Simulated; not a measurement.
# OP, r2SCAN: a self-consistent calculation at fixed positions

Program: an electronic-structure code (development build), plane waves with its own PAW datasets. The system is an isolated atom, molecule or cluster in a periodic box.

## Input

Lengths are in Å, energies in eV and positions fractional. Keys for the starting density, mixing and convergence are left out.

```yaml
crystal:
  lattice:
    - [8.293175, 0.0, 0.0]
    - [0.0, 10.058171, 0.0]
    - [0.0, 0.0, 8.646853]
  atoms:
    - { symbol: O, position: [0.500546669, 0.559885656, 0.498515623], spin: 0.5 }
    - { symbol: P, position: [0.499453331, 0.440114344, 0.501484377], spin: 0.5 }
kpoints:
  mp_grid: { grid: [1, 1, 1], shift: [0.0, 0.0, 0.0] }
magnetization:
  spin_polarized: true
scf:
  occupations: { method: fermi_dirac }
hamiltonian:
  pseudopotentials: { kind: paw }
  xc: r2scan
basis:
  ecutwfc: 500
```

## Result

- Free energy: -1321.1035 eV per cell, -660.5517 eV per atom (its zero depends on the PAW datasets)
- Energy extrapolated to zero smearing: -1321.0885 eV per cell
- Valence electrons: 11
- k-points at the start of the run: 1
- Spin: collinear
- Total spin moment of the cell: about 1.0 μB

Electrons near each atom are the smooth valence density's integral over a sphere (radii in Å: O 0.95, P 1.39). The spheres may overlap, only waves up to 11 Å⁻¹ are summed, and the values aren't ionic charges. The spin moments are the program's own, from other spheres that don't overlap.

| Atom | Electrons | Spin moment, μB |
|---|---|---|
| O 1 | 6.21 | 0.11 |
| P 2 | 7.24 | 0.03 |

Long-wave Fourier components of the smooth valence density, as its integral over the cell times exp(-iG·r), in electrons:

| h k l | d, Å | Re | Im |
|---|---|---|---|
| 0 1 0 | 10.058 | -9.58 | 0.57 |
| 0 0 1 | 8.647 | -10.1 | -0.02 |
| 1 0 0 | 8.293 | -10.1 | 0.01 |
| 0 1 1 | 6.557 | 8.91 | -0.69 |
| 0 1 -1 | 6.557 | 8.84 | -0.72 |
| 1 1 0 | 6.399 | 8.83 | -0.70 |
| 1 -1 0 | 6.399 | 8.86 | 0.70 |
| 1 0 1 | 5.985 | 9.51 | 0.01 |
| 1 0 -1 | 5.985 | 9.24 | -0.03 |
| 1 1 1 | 5.144 | -8.34 | 0.73 |
| 1 1 -1 | 5.144 | -8.08 | 0.90 |
| 1 -1 1 | 5.144 | -8.30 | -0.75 |
| 1 -1 -1 | 5.144 | -8.16 | -0.85 |
| 0 2 0 | 5.029 | 6.22 | -1.48 |

This state isn't known to be the ground state.
